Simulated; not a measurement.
# Co2Cl4, PBE +U: a self-consistent calculation at fixed positions

Program: an electronic-structure code (development build), plane waves with its own PAW datasets. The cell is a known structure type with other elements put in, at an estimated volume. It was generated, and needn't be a real material.

## Input

Lengths are in Å, energies in eV and positions fractional. Keys for the starting density, mixing and convergence are left out.

```yaml
crystal:
  lattice:
    - [5.77967318, 0.0, 0.0]
    - [0.0, 5.77967318, 0.0]
    - [0.0, 0.0, 3.79927785]
  atoms:
    - { symbol: Co, position: [0.0, 0.0, 0.0], spin: 3.0 }
    - { symbol: Co, position: [0.5, 0.5, 0.5], spin: -3.0 }
    - { symbol: Cl, position: [0.304, 0.304, 0.0] }
    - { symbol: Cl, position: [0.696, 0.696, 0.0] }
    - { symbol: Cl, position: [0.804, 0.196, 0.5] }
    - { symbol: Cl, position: [0.196, 0.804, 0.5] }
kpoints:
  mp_grid: { grid: [3, 3, 5], shift: [0.5, 0.5, 0.5] }
magnetization:
  spin_polarized: true
scf:
  occupations: { method: fermi_dirac, width: 0.0667 }
hamiltonian:
  pseudopotentials: { kind: paw }
  xc: pbe
  hubbard:
    projectors: all-electron-ortho-atomic
    sites: [{ species: Co, l: d, u_eff: 3.54 }]
basis:
  ecutwfc: 420
```

## Result

- Free energy: -14572.0053 eV per cell, -2428.6675 eV per atom (its zero depends on the PAW datasets)
- Energy extrapolated to zero smearing: -14572.0053 eV per cell
- Valence electrons: 62
- k-points at the start of the run: 12
- Spin: collinear
- Total spin moment of the cell: about 0.0 μB

Electrons near each atom are the smooth valence density's integral over a sphere (radii in Å: Co 1.39, Cl 1.28). The spheres may overlap, only waves up to 11 Å⁻¹ are summed, and the values aren't ionic charges. The spin moments are the program's own, from other spheres that don't overlap.

| Atom | Electrons | Spin moment, μB |
|---|---|---|
| Co 1 | 15.95 | 2.63 |
| Co 2 | 15.95 | -2.63 |
| Cl 3 | 6.25 | -0.03 |
| Cl 4 | 6.25 | -0.03 |
| Cl 5 | 6.25 | 0.03 |
| Cl 6 | 6.25 | 0.03 |

Long-wave Fourier components of the smooth valence density, as its integral over the cell times exp(-iG·r), in electrons:

| h k l | d, Å | Re | Im |
|---|---|---|---|
| 1 1 0 | 4.087 | 30.0 | 0.00 |
| 1 -1 0 | 4.087 | 30.0 | 0.00 |
| 0 1 1 | 3.175 | 20.3 | 0.00 |
| 0 1 -1 | 3.175 | 20.3 | 0.00 |
| 1 0 1 | 3.175 | 20.3 | 0.00 |
| 1 0 -1 | 3.175 | 20.3 | 0.00 |
| 0 2 0 | 2.890 | 14.1 | 0.00 |
| 2 0 0 | 2.890 | 14.1 | 0.00 |
| 1 1 1 | 2.783 | -11.1 | 0.00 |
| 1 1 -1 | 2.783 | -11.1 | 0.00 |
| 1 -1 1 | 2.783 | 11.1 | 0.00 |
| 1 -1 -1 | 2.783 | 11.1 | 0.00 |
| 1 2 0 | 2.585 | 6.52 | 0.00 |
| 1 -2 0 | 2.585 | -6.52 | 0.00 |

This state isn't known to be the ground state.
